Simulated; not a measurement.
# Pt4Mn2, r2SCAN: a self-consistent calculation at fixed positions

Program: an electronic-structure code (development build), plane waves with its own PAW datasets. The cell is a known structure type with other elements put in, then strained and with its atoms displaced. It was generated, and needn't be a real material.

## Input

Lengths are in Å, energies in eV and positions fractional. Keys for the starting density, mixing and convergence are left out.

```yaml
crystal:
  lattice:
    - [0.076053, 3.485964, 3.348782]
    - [3.527014, -0.072661, 3.497497]
    - [3.36037, 3.468034, 0.093983]
  atoms:
    - { symbol: Pt, position: [0.63925, 0.635842, 0.572474] }
    - { symbol: Pt, position: [0.188258, 0.627416, 0.628055] }
    - { symbol: Pt, position: [0.594036, 0.618688, 0.135342] }
    - { symbol: Pt, position: [0.60677, 0.102841, 0.616283] }
    - { symbol: Mn, position: [0.030137, 0.971018, 0.953476] }
    - { symbol: Mn, position: [0.295199, 0.260772, 0.221058] }
kpoints:
  mp_grid: { grid: [5, 5, 5], shift: [0.0, 0.5, 0.0] }
magnetization:
  spin_polarized: false
scf:
  occupations: { method: fermi_dirac }
  lower_state_search: "off"
hamiltonian:
  pseudopotentials: { kind: paw }
  xc: r2scan
basis:
  ecutwfc: 500
```

## Result

- Free energy: -57943.8269 eV per cell, -9657.3045 eV per atom (its zero depends on the PAW datasets)
- Energy extrapolated to zero smearing: -57943.6573 eV per cell
- Valence electrons: 102
- k-points at the start of the run: 63
- Spin: not polarised

Electrons near each atom are the smooth valence density's integral over a sphere (radii in Å: Pt 1.40, Mn 1.40). The spheres may overlap, only waves up to 11 Å⁻¹ are summed, and the values aren't ionic charges.

| Atom | Electrons |
|---|---|
| Pt 1 | 18.33 |
| Pt 2 | 18.57 |
| Pt 3 | 18.25 |
| Pt 4 | 17.77 |
| Mn 5 | 14.54 |
| Mn 6 | 14.50 |

Long-wave Fourier components of the smooth valence density, as its integral over the cell times exp(-iG·r), in electrons:

| h k l | d, Å | Re | Im |
|---|---|---|---|
| 0 1 0 | 4.112 | -6.35 | 11.0 |
| 1 1 1 | 4.000 | -5.10 | -1.22 |
| 1 0 0 | 3.875 | -16.3 | -0.24 |
| 0 0 1 | 3.849 | -8.42 | 5.83 |
| 1 0 1 | 3.512 | 8.42 | 1.71 |
| 0 1 1 | 3.398 | -0.48 | 4.08 |
| 1 1 0 | 3.369 | 3.38 | 2.87 |
| 1 2 1 | 2.483 | 16.7 | -4.83 |
| 1 -1 0 | 2.474 | 17.7 | -0.58 |
| 0 1 -1 | 2.449 | 17.0 | -8.23 |
| 2 1 1 | 2.414 | 18.2 | 9.09 |
| 1 1 2 | 2.412 | 15.9 | -0.75 |
| 1 0 -1 | 2.312 | 15.3 | -9.72 |
| 1 -1 1 | 2.142 | 14.7 | -21.5 |

This state isn't known to be the ground state.
